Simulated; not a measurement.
# Nb2P2S2, PBE with spin-orbit coupling: a self-consistent calculation at fixed positions

Program: an electronic-structure code (development build), plane waves with its own PAW datasets. The cell is strained, with displaced atoms. It was generated, and needn't be a real material.

## Input

Lengths are in Å, energies in eV and positions fractional. Keys for the starting density, mixing and convergence are left out.

```yaml
crystal:
  lattice:
    - [-0.009724, 0.008811, 4.843767]
    - [3.571457, 0.030657, -0.007075]
    - [1.843558, 6.079622, -2.414344]
  atoms:
    - { symbol: Nb, position: [0.621149, 0.902165, 0.247189], spin: 1, spin_axis: [0.27126, 0.89455, -0.35524] }
    - { symbol: Nb, position: [0.393179, 0.139463, 0.745075], spin: 1, spin_axis: [0.27126, 0.89455, -0.35524] }
    - { symbol: P, position: [0.241701, 0.554175, 0.997618] }
    - { symbol: P, position: [0.773985, 0.479285, 0.992779] }
    - { symbol: S, position: [0.239524, 0.778145, 0.432925] }
    - { symbol: S, position: [0.785363, 0.213889, 0.591603] }
kpoints:
  mp_grid: { grid: [4, 5, 3], shift: [0.5, 0.5, 0.5] }
magnetization:
  noncollinear: true
  spin_orbit: true
scf:
  occupations: { method: methfessel_paxton, width: 0.1866 }
hamiltonian:
  pseudopotentials: { kind: paw_fr }
  xc: pbe
basis:
  ecutwfc: 420
```

## Result

- Free energy: -12426.5476 eV per cell, -2071.0913 eV per atom (its zero depends on the PAW datasets)
- Energy extrapolated to zero smearing: -12426.5452 eV per cell
- Valence electrons: 48
- k-points at the start of the run: 60
- Spin: spinor wavefunctions, with every site's spin moment under 0.01 μB

Electrons near each atom are the smooth valence density's integral over a sphere (radii in Å: Nb 1.40, P 1.39, S 1.32). The spheres may overlap, only waves up to 11 Å⁻¹ are summed, and the values aren't ionic charges.

| Atom | Electrons |
|---|---|
| Nb 1 | 11.21 |
| Nb 2 | 11.34 |
| P 3 | 4.71 |
| P 4 | 4.71 |
| S 5 | 5.40 |
| S 6 | 5.38 |

Long-wave Fourier components of the smooth valence density, as its integral over the cell times exp(-iG·r), in electrons:

| h k l | d, Å | Re | Im |
|---|---|---|---|
| 0 0 1 | 6.068 | -0.96 | 0.90 |
| 1 0 0 | 4.504 | -12.4 | 0.51 |
| 1 0 -1 | 4.493 | -8.64 | 0.80 |
| 0 1 1 | 3.442 | 7.84 | -0.87 |
| 0 1 0 | 3.410 | 8.13 | -1.00 |
| 1 0 1 | 3.111 | 6.07 | 0.30 |
| 1 0 -2 | 3.099 | 6.78 | -1.36 |
| 0 0 2 | 3.034 | -7.09 | -0.93 |
| 1 -1 -1 | 2.880 | -9.09 | -0.94 |
| 1 1 0 | 2.869 | -7.31 | 1.92 |
| 0 1 2 | 2.700 | -14.3 | 1.24 |
| 0 1 -1 | 2.654 | -12.7 | 1.26 |
| 1 -1 -2 | 2.614 | -2.61 | -0.10 |
| 1 1 1 | 2.610 | -3.47 | 0.44 |

This state isn't known to be the ground state.
